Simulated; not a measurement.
# Rh3In3Tm3, PBE: a self-consistent calculation at fixed positions

Program: an electronic-structure code (development build), plane waves with its own PAW datasets. The cell is a slab in vacuum. It was generated, and needn't be a real material.

## Input

Lengths are in Å, energies in eV and positions fractional. Keys for the starting density, mixing and convergence are left out.

```yaml
crystal:
  lattice:
    - [7.51158, 0.0, 0.0]
    - [3.473906, 6.479916, 0.0]
    - [0.0, 0.0, 19.01262154]
  atoms:
    - { symbol: Rh, position: [0.00052, 0.985993, 0.44707144] }
    - { symbol: In, position: [0.755269, 0.255832, 0.54836122] }
    - { symbol: In, position: [0.280914, 0.017755, 0.55292857] }
    - { symbol: In, position: [0.988004, 0.762455, 0.54762932] }
    - { symbol: Tm, position: [0.431604, 0.587793, 0.46058841] }
    - { symbol: Tm, position: [0.610243, 0.002626, 0.45200224] }
    - { symbol: Tm, position: [0.996648, 0.38456, 0.44747805] }
    - { symbol: Rh, position: [0.344489, 0.31798, 0.54636799] }
    - { symbol: Rh, position: [0.67109, 0.653817, 0.54898276] }
kpoints:
  mp_grid: { grid: [3, 3, 1], shift: [0.5, 0.5, 0.0] }
magnetization:
  spin_polarized: false
scf:
  occupations: { method: fermi_dirac, width: 0.0359 }
  lower_state_search: "off"
hamiltonian:
  pseudopotentials: { kind: paw }
  xc: pbe
efield:
  axis: 3
  dipole_correction: true
basis:
  ecutwfc: 420
```

## Result

- Free energy: -74734.1956 eV per cell, -8303.7995 eV per atom (its zero depends on the PAW datasets)
- Energy extrapolated to zero smearing: -74734.0212 eV per cell
- Valence electrons: 159
- k-points at the start of the run: 5
- Spin: not polarised

Electrons near each atom are the smooth valence density's integral over a sphere (radii in Å: Rh 1.40, In 1.40, Tm 1.40). The spheres may overlap, only waves up to 11 Å⁻¹ are summed, and the values aren't ionic charges.

| Atom | Electrons |
|---|---|
| Rh 1 | 16.20 |
| In 2 | 11.55 |
| In 3 | 11.54 |
| In 4 | 11.48 |
| Tm 5 | 20.94 |
| Tm 6 | 20.91 |
| Tm 7 | 20.86 |
| Rh 8 | 16.18 |
| Rh 9 | 16.17 |

Long-wave Fourier components of the smooth valence density, as the integral over the cell of the density times exp(-iG·r), in electrons:

| h k l | d, Å | Re | Im |
|---|---|---|---|
| 0 0 1 | 19.013 | -150 | -3.37 |
| 0 0 2 | 9.506 | 124 | 6.51 |
| 1 0 0 | 6.620 | -5.10 | 6.88 |
| 0 1 0 | 6.480 | -0.45 | -4.51 |
| 1 1 0 | 6.375 | -2.07 | -2.61 |
| 0 0 3 | 6.338 | -87.0 | -9.27 |
| 1 0 1 | 6.252 | 6.95 | -10.8 |
| 1 0 -1 | 6.252 | 3.99 | -1.97 |
| 0 1 1 | 6.133 | 0.12 | 1.45 |
| 0 1 -1 | 6.133 | 1.64 | 6.65 |
| 1 1 1 | 6.045 | 1.82 | -0.47 |
| 1 1 -1 | 6.045 | 1.66 | 4.94 |
| 1 0 2 | 5.433 | -9.08 | 12.8 |
| 1 0 -2 | 5.433 | -3.76 | -2.68 |

This state isn't known to be the ground state. Spin polarisation was switched off, and a magnetic state may lie much lower.
